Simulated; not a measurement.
# CsF6Bi, BLYP: a self-consistent calculation at fixed positions

Program: an electronic-structure code (development build), plane waves with its own PAW datasets. The cell is strained, with displaced atoms. It was generated, and needn't be a real material.

## Input

Lengths are in Å, energies in eV and positions fractional. Keys for the starting density, mixing and convergence are left out.

```yaml
crystal:
  lattice:
    - [4.174026, 2.406873, 2.835651]
    - [-4.075071, 2.267566, 2.809016]
    - [-0.071165, -4.642954, 2.796192]
  atoms:
    - { symbol: Cs, position: [0.522955, 0.517371, 0.415816] }
    - { symbol: F, position: [0.704631, 0.79719, 0.133664] }
    - { symbol: F, position: [0.116532, 0.733861, 0.827811] }
    - { symbol: F, position: [0.813511, 0.137256, 0.655761] }
    - { symbol: F, position: [0.269743, 0.164623, 0.894147] }
    - { symbol: F, position: [0.890815, 0.316224, 0.157508] }
    - { symbol: F, position: [0.225494, 0.903376, 0.280584] }
    - { symbol: Bi, position: [0.012759, 0.036064, 0.980806] }
kpoints:
  mp_grid: { grid: [3, 4, 4], shift: [0.5, 0.5, 0.0] }
magnetization:
  spin_polarized: false
scf:
  occupations: { method: fermi_dirac }
  lower_state_search: "off"
hamiltonian:
  pseudopotentials: { kind: paw }
  xc: blyp
basis:
  ecutwfc: 420
```

## Result

- Free energy: -22976.9519 eV per cell, -2872.1190 eV per atom (its zero depends on the PAW datasets)
- Energy extrapolated to zero smearing: -22976.9519 eV per cell
- Valence electrons: 66
- k-points at the start of the run: 24
- Spin: not polarised

Electrons near each atom are the smooth valence density's integral over a sphere (radii in Å: Cs 1.40, F 0.96, Bi 1.40). The spheres may overlap, only waves up to 11 Å⁻¹ are summed, and the values aren't ionic charges.

| Atom | Electrons |
|---|---|
| Cs 1 | 6.70 |
| F 2 | 6.62 |
| F 3 | 6.70 |
| F 4 | 6.64 |
| F 5 | 6.99 |
| F 6 | 6.69 |
| F 7 | 6.66 |
| Bi 8 | 13.93 |

Long-wave Fourier components of the smooth valence density, as the integral over the cell of the density times exp(-iG·r), in electrons:

| h k l | d, Å | Re | Im |
|---|---|---|---|
| 1 0 0 | 5.506 | 16.3 | -0.86 |
| 0 1 0 | 5.381 | 16.8 | -1.85 |
| 0 0 1 | 5.358 | 17.3 | -3.28 |
| 1 -1 0 | 4.123 | 9.02 | -0.54 |
| 1 0 -1 | 4.112 | 10.6 | -9.55 |
| 0 1 -1 | 3.993 | 6.78 | -4.91 |
| 0 1 1 | 3.627 | 16.4 | 2.66 |
| 1 1 0 | 3.623 | 16.2 | -9.45 |
| 1 0 1 | 3.616 | 18.5 | 1.29 |
| 1 -1 -1 | 3.303 | 8.47 | -0.84 |
| 1 -1 1 | 3.233 | 9.45 | -2.27 |
| 1 1 -1 | 3.232 | 8.41 | -7.17 |
| 1 1 1 | 2.813 | -15.7 | -1.53 |
| 2 0 0 | 2.753 | -7.06 | -1.24 |

This state isn't known to be the ground state.
